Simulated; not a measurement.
# Sr2GaTaO6, a composed functional: a self-consistent calculation at fixed positions

Program: an electronic-structure code (development build), plane waves with its own PAW datasets. The cell is a known structure type with other elements put in, at an estimated volume, with no exact symmetry. It was generated, and needn't be a real material.

## Input

Lengths are in Å, energies in eV and positions fractional. Keys for the starting density, mixing and convergence are left out.

```yaml
crystal:
  lattice:
    - [0.04146373, 5.63094917, 0.03774753]
    - [5.56954841, 0.04146373, -0.00780222]
    - [2.81102966, 2.80948075, -3.88237706]
  atoms:
    - { symbol: Sr, position: [0.745819, 0.256496, 0.497811] }
    - { symbol: Sr, position: [0.246093, 0.76685, 0.493979] }
    - { symbol: Ga, position: [0.012523, 0.986339, 0.996244] }
    - { symbol: Ta, position: [0.497822, 0.494627, 0.003636] }
    - { symbol: O, position: [0.261772, 0.253765, 0.511627] }
    - { symbol: O, position: [0.760984, 0.760062, 0.487093] }
    - { symbol: O, position: [0.228259, 0.269995, 0.994758] }
    - { symbol: O, position: [0.275846, 0.772547, 0.998383] }
    - { symbol: O, position: [0.768735, 0.743424, 0.001393] }
    - { symbol: O, position: [0.734205, 0.243692, 0.995813] }
kpoints:
  mp_grid: { grid: [4, 4, 5], shift: [0.0, 0.5, 0.5] }
magnetization:
  spin_polarized: false
scf:
  occupations: { method: fermi_dirac }
  lower_state_search: "off"
hamiltonian:
  pseudopotentials: { kind: paw }
  xc: { exchange: { b88: 0.14, rpw86: 0.86 }, correlation: vwn5 }
basis:
  ecutwfc: 420
```

## Result

- Free energy: -24669.7693 eV per cell, -2466.9769 eV per atom (its zero depends on the PAW datasets)
- Energy extrapolated to zero smearing: -24669.7693 eV per cell
- Valence electrons: 82
- k-points at the start of the run: 40
- Spin: not polarised

Electrons near each atom are the smooth valence density's integral over a sphere (radii in Å: Sr 1.40, Ga 1.40, Ta 1.40, O 0.95). The spheres may overlap, only waves up to 11 Å⁻¹ are summed, and the values aren't ionic charges.

| Atom | Electrons |
|---|---|
| Sr 1 | 8.06 |
| Sr 2 | 8.06 |
| Ga 3 | 13.20 |
| Ta 4 | 11.88 |
| O 5 | 5.84 |
| O 6 | 5.83 |
| O 7 | 5.81 |
| O 8 | 5.86 |
| O 9 | 5.81 |
| O 10 | 5.83 |

Long-wave Fourier components of the smooth valence density, as its integral over the cell times exp(-iG·r), in electrons:

| h k l | d, Å | Re | Im |
|---|---|---|---|
| 1 0 0 | 4.594 | 1.42 | -0.87 |
| 0 1 1 | 4.538 | 2.23 | 1.03 |
| 1 0 1 | 4.535 | 2.35 | -0.51 |
| 0 1 0 | 4.525 | 2.25 | 0.57 |
| 1 1 1 | 3.989 | 16.3 | -0.81 |
| 1 -1 0 | 3.930 | 16.3 | -3.00 |
| 0 0 1 | 3.897 | 16.6 | 0.01 |
| 2 0 1 | 2.815 | 14.9 | -1.57 |
| 1 1 0 | 2.798 | 14.1 | 0.54 |
| 0 2 1 | 2.784 | 14.3 | 1.57 |
| 1 -1 -1 | 2.784 | 13.9 | -0.38 |
| 1 1 2 | 2.777 | 14.1 | 1.13 |
| 1 -1 1 | 2.751 | 13.7 | -0.02 |
| 2 1 1 | 2.412 | -1.41 | -0.24 |

This state isn't known to be the ground state.
